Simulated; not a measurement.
# Cl8Tl2PdBi2, PBEsol: a self-consistent calculation at fixed positions

Program: an electronic-structure code (development build), plane waves with its own PAW datasets. The cell is a known structure type with other elements put in, at an estimated volume. It was generated, and needn't be a real material.

## Input

Lengths are in Å, energies in eV and positions fractional. Keys for the starting density, mixing and convergence are left out.

```yaml
crystal:
  lattice:
    - [5.68284, 3.366275, 0.0]
    - [5.68284, -3.366275, 0.0]
    - [3.228572, 0.0, -9.209043]
  atoms:
    - { symbol: Cl, position: [0.9177, 0.9177, 0.695] }
    - { symbol: Cl, position: [0.0823, 0.0823, 0.305] }
    - { symbol: Tl, position: [0.3982, 0.3982, 0.8356] }
    - { symbol: Tl, position: [0.6018, 0.6018, 0.1644] }
    - { symbol: Pd, position: [0.0, 0.0, 0.0] }
    - { symbol: Cl, position: [0.3494, 0.3494, 0.494] }
    - { symbol: Cl, position: [0.6506, 0.6506, 0.506] }
    - { symbol: Bi, position: [0.134, 0.134, 0.5993] }
    - { symbol: Bi, position: [0.866, 0.866, 0.4007] }
    - { symbol: Cl, position: [0.8965, 0.3759, 0.8711] }
    - { symbol: Cl, position: [0.6241, 0.1035, 0.1289] }
    - { symbol: Cl, position: [0.1035, 0.6241, 0.1289] }
    - { symbol: Cl, position: [0.3759, 0.8965, 0.8711] }
kpoints:
  mp_grid: { grid: [3, 3, 2], shift: [0.5, 0.5, 0.0] }
magnetization:
  spin_polarized: false
scf:
  occupations: { method: methfessel_paxton, width: 0.0566 }
  lower_state_search: "off"
hamiltonian:
  pseudopotentials: { kind: paw }
  xc: pbesol
basis:
  ecutwfc: 420
```

## Result

- Free energy: -62474.2011 eV per cell, -4805.7078 eV per atom (its zero depends on the PAW datasets)
- Energy extrapolated to zero smearing: -62474.2003 eV per cell
- Valence electrons: 130
- k-points at the start of the run: 8
- Spin: not polarised

Electrons near each atom are the smooth valence density's integral over a sphere (radii in Å: Cl 1.28, Tl 1.40, Pd 1.40, Bi 1.40). The spheres may overlap, only waves up to 11 Å⁻¹ are summed, and the values aren't ionic charges.

| Atom | Electrons |
|---|---|
| Cl 1 | 6.29 |
| Cl 2 | 6.29 |
| Tl 3 | 11.10 |
| Tl 4 | 11.10 |
| Pd 5 | 17.49 |
| Cl 6 | 6.27 |
| Cl 7 | 6.27 |
| Bi 8 | 12.86 |
| Bi 9 | 12.86 |
| Cl 10 | 6.21 |
| Cl 11 | 6.21 |
| Cl 12 | 6.21 |
| Cl 13 | 6.21 |

Long-wave Fourier components of the smooth valence density, as its integral over the cell times exp(-iG·r), in electrons:

| h k l | d, Å | Re | Im |
|---|---|---|---|
| 0 0 1 | 9.209 | 7.57 | 0.00 |
| 0 1 0 | 5.702 | 19.1 | 0.00 |
| 1 0 0 | 5.702 | 19.1 | 0.00 |
| 1 1 1 | 5.491 | 24.5 | 0.00 |
| 1 1 0 | 5.363 | 17.7 | 0.00 |
| 0 1 1 | 5.282 | 14.2 | 0.00 |
| 1 0 1 | 5.282 | 14.2 | 0.00 |
| 0 0 2 | 4.604 | 13.9 | 0.00 |
| 0 1 -1 | 4.506 | -15.9 | 0.00 |
| 1 0 -1 | 4.506 | -15.9 | 0.00 |
| 1 1 2 | 4.259 | -6.64 | 0.00 |
| 1 1 -1 | 4.084 | 14.5 | 0.00 |
| 0 1 2 | 3.937 | 12.3 | 0.00 |
| 1 0 2 | 3.937 | 12.3 | 0.00 |

This state isn't known to be the ground state.
